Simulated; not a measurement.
# AmO2, LDA +U with spin-orbit coupling: a self-consistent calculation at fixed positions

Program: an electronic-structure code (development build), plane waves with its own PAW datasets. The cell is a known structure type with other elements put in, at an estimated volume. It was generated, and needn't be a real material.

## Input

Lengths are in Å, energies in eV and positions fractional. Keys for the starting density, mixing and convergence are left out.

```yaml
crystal:
  lattice:
    - [0.0, 2.71602947, 2.71602947]
    - [2.71602947, 0.0, 2.71602947]
    - [2.71602947, 2.71602947, 0.0]
  atoms:
    - { symbol: Am, position: [0.0, 0.0, 0.0] }
    - { symbol: O, position: [0.25, 0.25, 0.25] }
    - { symbol: O, position: [0.75, 0.75, 0.75] }
kpoints:
  mp_grid: { grid: [6, 6, 6], shift: [0.0, 0.0, 0.0] }
magnetization:
  noncollinear: true
  spin_orbit: true
scf:
  occupations: { method: gaussian, width: 0.0257 }
hamiltonian:
  pseudopotentials: { kind: paw_fr }
  xc: lda
  hubbard:
    projectors: all-electron-ortho-atomic
    sites: [{ species: Am, l: f, u_eff: 6.11 }]
basis:
  ecutwfc: 420
```

## Result

- Free energy: -16422.3865 eV per cell, -5474.1288 eV per atom (its zero depends on the PAW datasets)
- Energy extrapolated to zero smearing: -16422.3857 eV per cell
- Valence electrons: 29
- k-points at the start of the run: 16
- Spin: spinor wavefunctions, with every site's spin moment under 0.01 μB

Electrons near each atom are the smooth valence density's integral over a sphere (radii in Å: Am 1.40, O 0.95). The spheres may overlap, only waves up to 11 Å⁻¹ are summed, and the values aren't ionic charges.

| Atom | Electrons |
|---|---|
| Am 1 | 14.30 |
| O 2 | 5.66 |
| O 3 | 5.66 |

Eigenvalues of the Hubbard occupation matrices (spin and orbital together):

- Am 1 5f: 0.02 0.02 0.02 0.02 0.03 0.03 0.05 0.05 0.80 0.80 0.99 0.99 0.99 0.99

Long-wave Fourier components of the smooth valence density, as the integral over the cell of the density times exp(-iG·r), in electrons:

| h k l | d, Å | Re | Im |
|---|---|---|---|
| 0 0 1 | 3.136 | 8.94 | 0.00 |
| 0 1 0 | 3.136 | 8.94 | 0.00 |
| 1 0 0 | 3.136 | 8.94 | 0.00 |
| 1 1 1 | 3.136 | 8.94 | 0.00 |
| 0 1 1 | 2.716 | -0.86 | 0.00 |
| 1 0 1 | 2.716 | -0.86 | 0.00 |
| 1 1 0 | 2.716 | -0.86 | 0.00 |
| 0 1 -1 | 1.921 | 9.84 | 0.00 |
| 1 0 -1 | 1.921 | 9.84 | 0.00 |
| 1 1 2 | 1.921 | 9.84 | 0.00 |
| 1 2 1 | 1.921 | 9.84 | 0.00 |
| 1 -1 0 | 1.921 | 9.84 | 0.00 |
| 2 1 1 | 1.921 | 9.84 | 0.00 |
| 0 1 2 | 1.638 | 2.75 | 0.00 |

A later search on this cell and these settings reached a lower state, so the state above isn't the ground state. An open f shell has many self-consistent states, and a run often ends in a higher one.
